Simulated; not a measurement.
# I2Te3BrSr2Bi2, r2SCAN: a self-consistent calculation at fixed positions

Program: an electronic-structure code (development build), plane waves with its own PAW datasets. The cell is a crystal's, with a point defect. It was generated, and needn't be a real material.

## Input

Lengths are in Å, energies in eV and positions fractional. Keys for the starting density, mixing and convergence are left out.

```yaml
crystal:
  lattice:
    - [6.721734, 0.009239, 0.140886]
    - [3.350219, -7.665975, 0.053752]
    - [-0.137623, -0.014149, -6.38126]
  atoms:
    - { symbol: I, position: [0.758118, 0.491231, 0.76395] }
    - { symbol: I, position: [0.276991, 0.475535, 0.255774] }
    - { symbol: Te, position: [0.242541, 0.015643, 0.997861] }
    - { symbol: Br, position: [0.78572, 0.985117, 0.527508] }
    - { symbol: Te, position: [0.783445, 0.986301, 0.997454] }
    - { symbol: Te, position: [0.261712, 0.007121, 0.483972] }
    - { symbol: Sr, position: [0.418489, 0.178351, 0.737438] }
    - { symbol: Sr, position: [0.612119, 0.789619, 0.248222] }
    - { symbol: Bi, position: [0.061093, 0.85279, 0.748549] }
    - { symbol: Bi, position: [0.956036, 0.123013, 0.226965] }
kpoints:
  mp_grid: { grid: [3, 3, 3], shift: [0.5, 0.0, 0.5] }
magnetization:
  spin_polarized: true
scf:
  occupations: { method: fermi_dirac, width: 0.0482 }
hamiltonian:
  pseudopotentials: { kind: paw }
  xc: r2scan
total_charge: -1
basis:
  ecutwfc: 500
```

## Result

- Free energy: -70748.1821 eV per cell, -7074.8182 eV per atom (its zero depends on the PAW datasets)
- Energy extrapolated to zero smearing: -70748.1754 eV per cell
- Valence electrons: 140
- k-points at the start of the run: 14
- Spin: collinear, with every site's spin moment under 0.01 μB

Electrons near each atom are the smooth valence density's integral over a sphere (radii in Å: I 1.40, Te 1.40, Br 1.40, Sr 1.40, Bi 1.40). The spheres may overlap, only waves up to 11 Å⁻¹ are summed, and the values aren't ionic charges.

| Atom | Electrons |
|---|---|
| I 1 | 15.12 |
| I 2 | 15.12 |
| Te 3 | 14.85 |
| Br 4 | 6.75 |
| Te 5 | 14.92 |
| Te 6 | 14.76 |
| Sr 7 | 8.42 |
| Sr 8 | 8.24 |
| Bi 9 | 13.56 |
| Bi 10 | 13.66 |

Long-wave Fourier components of the smooth valence density, as its integral over the cell times exp(-iG·r), in electrons:

| h k l | d, Å | Re | Im |
|---|---|---|---|
| 0 1 0 | 7.670 | 42.1 | -1.63 |
| 0 0 1 | 6.377 | 10.4 | 0.10 |
| 1 0 0 | 6.159 | 12.7 | -8.60 |
| 1 1 0 | 6.147 | 9.17 | -7.93 |
| 0 1 1 | 4.914 | 2.63 | -0.74 |
| 0 1 -1 | 4.893 | 13.6 | -0.63 |
| 1 0 -1 | 4.523 | 18.8 | 7.77 |
| 1 1 -1 | 4.510 | -2.70 | 4.93 |
| 1 1 1 | 4.346 | 9.36 | 4.74 |
| 1 0 1 | 4.343 | -8.63 | 12.1 |
| 1 -1 0 | 4.074 | 19.3 | -10.3 |
| 1 2 0 | 4.064 | 4.83 | -6.41 |
| 0 2 0 | 3.835 | 50.2 | 2.29 |
| 1 -1 -1 | 3.480 | -43.2 | 15.8 |

This state isn't known to be the ground state.
